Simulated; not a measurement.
# Mg6Pt2, r2SCAN: a self-consistent calculation at fixed positions

Program: an electronic-structure code (development build), plane waves with its own PAW datasets. The cell is strained, with displaced atoms. It was generated, and needn't be a real material.

## Input

Lengths are in Å, energies in eV and positions fractional. Keys for the starting density, mixing and convergence are left out.

```yaml
crystal:
  lattice:
    - [4.655263, 0.00963, 0.009724]
    - [-2.319291, 4.032607, 0.002957]
    - [0.01768, 0.016415, 8.504996]
  atoms:
    - { symbol: Mg, position: [0.000928, 0.980754, 0.251868] }
    - { symbol: Mg, position: [0.013221, 0.99963, 0.759623] }
    - { symbol: Pt, position: [0.277266, 0.64353, 0.23015] }
    - { symbol: Pt, position: [0.681479, 0.346244, 0.746419] }
    - { symbol: Mg, position: [0.325485, 0.649699, 0.57639] }
    - { symbol: Mg, position: [0.661241, 0.339171, 0.072338] }
    - { symbol: Mg, position: [0.355235, 0.695808, 0.921992] }
    - { symbol: Mg, position: [0.605464, 0.331206, 0.404503] }
kpoints:
  mp_grid: { grid: [5, 5, 2], shift: [0.0, 0.0, 0.5] }
magnetization:
  spin_polarized: false
scf:
  occupations: { method: cold, width: 0.1337 }
  lower_state_search: "off"
hamiltonian:
  pseudopotentials: { kind: paw }
  xc: r2scan
basis:
  ecutwfc: 500
```

## Result

- Free energy: -36636.1689 eV per cell, -4579.5211 eV per atom (its zero depends on the PAW datasets)
- Energy extrapolated to zero smearing: -36636.1683 eV per cell
- Valence electrons: 96
- k-points at the start of the run: 25
- Spin: not polarised

Electrons near each atom are the smooth valence density's integral over a sphere (radii in Å: Mg 1.40, Pt 1.40). The spheres may overlap, only waves up to 11 Å⁻¹ are summed, and the values aren't ionic charges.

| Atom | Electrons |
|---|---|
| Mg 1 | 9.12 |
| Mg 2 | 9.05 |
| Pt 3 | 17.04 |
| Pt 4 | 17.00 |
| Mg 5 | 8.89 |
| Mg 6 | 8.98 |
| Mg 7 | 9.00 |
| Mg 8 | 8.94 |

Long-wave Fourier components of the smooth valence density, as its integral over the cell times exp(-iG·r), in electrons:

| h k l | d, Å | Re | Im |
|---|---|---|---|
| 0 0 1 | 8.505 | 2.84 | -0.56 |
| 0 0 2 | 4.252 | -26.7 | -1.68 |
| 1 0 0 | 4.040 | -11.1 | -3.49 |
| 0 1 0 | 4.037 | -15.9 | 0.71 |
| 1 -1 0 | 4.026 | -12.8 | -4.51 |
| 1 0 1 | 3.657 | -11.5 | -1.07 |
| 0 1 1 | 3.653 | 9.17 | 3.32 |
| 0 1 -1 | 3.642 | -7.69 | 0.79 |
| 1 0 -1 | 3.642 | 12.5 | 2.66 |
| 1 -1 1 | 3.641 | 3.30 | 1.65 |
| 1 -1 -1 | 3.636 | -9.74 | 0.53 |
| 1 0 2 | 2.937 | -18.3 | -1.86 |
| 0 1 2 | 2.934 | -6.91 | 4.94 |
| 1 -1 2 | 2.926 | -4.48 | 7.32 |

This state isn't known to be the ground state.
